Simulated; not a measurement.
# NSnCa3, LDA: a self-consistent calculation at fixed positions

Program: an electronic-structure code (development build), plane waves with its own PAW datasets. The cell matches entry 1527235 of the Crystallography Open Database, at 1.023 times its volume per atom.

## Input

Lengths are in Å, energies in eV and positions fractional. Keys for the starting density, mixing and convergence are left out.

```yaml
crystal:
  lattice:
    - [4.983056, 0.0, 0.0]
    - [0.0, 4.983056, 0.0]
    - [0.0, 0.0, 4.983056]
  atoms:
    - { symbol: "N", position: [0.0, 0.0, 0.0] }
    - { symbol: Sn, position: [0.5, 0.5, 0.5] }
    - { symbol: Ca, position: [0.0, 0.5, 0.5] }
    - { symbol: Ca, position: [0.5, 0.0, 0.5] }
    - { symbol: Ca, position: [0.5, 0.5, 0.0] }
kpoints:
  mp_grid: { grid: [4, 4, 4], shift: [0.0, 0.0, 0.0] }
magnetization:
  spin_polarized: false
scf:
  occupations: { method: fermi_dirac }
  lower_state_search: "off"
hamiltonian:
  pseudopotentials: { kind: paw }
  xc: lda
basis:
  ecutwfc: 420
```

## Result

- Free energy: -11564.3543 eV per cell, -2312.8709 eV per atom (its zero depends on the PAW datasets)
- Energy extrapolated to zero smearing: -11564.3030 eV per cell
- Valence electrons: 49
- k-points at the start of the run: 10
- Spin: not polarised

Electrons near each atom are the smooth valence density's integral over a sphere (radii in Å: N 1.02, Sn 1.40, Ca 1.40). The spheres may overlap, only waves up to 11 Å⁻¹ are summed, and the values aren't ionic charges.

| Atom | Electrons |
|---|---|
| N 1 | 4.23 |
| Sn 2 | 13.21 |
| Ca 3 | 8.79 |
| Ca 4 | 8.79 |
| Ca 5 | 8.79 |

Long-wave Fourier components of the smooth valence density, as its integral over the cell times exp(-iG·r), in electrons:

| h k l | d, Å | Re | Im |
|---|---|---|---|
| 0 0 1 | 4.983 | -14.6 | 0.00 |
| 0 1 0 | 4.983 | -14.6 | 0.00 |
| 1 0 0 | 4.983 | -14.6 | 0.00 |
| 0 1 1 | 3.524 | 7.04 | 0.00 |
| 0 1 -1 | 3.524 | 7.04 | 0.00 |
| 1 0 1 | 3.524 | 7.04 | 0.00 |
| 1 0 -1 | 3.524 | 7.04 | 0.00 |
| 1 1 0 | 3.524 | 7.04 | 0.00 |
| 1 -1 0 | 3.524 | 7.04 | 0.00 |
| 1 1 1 | 2.877 | 11.6 | 0.00 |
| 1 1 -1 | 2.877 | 11.6 | 0.00 |
| 1 -1 1 | 2.877 | 11.6 | 0.00 |
| 1 -1 -1 | 2.877 | 11.6 | 0.00 |
| 0 0 2 | 2.491 | 23.5 | 0.00 |

This state isn't known to be the ground state.
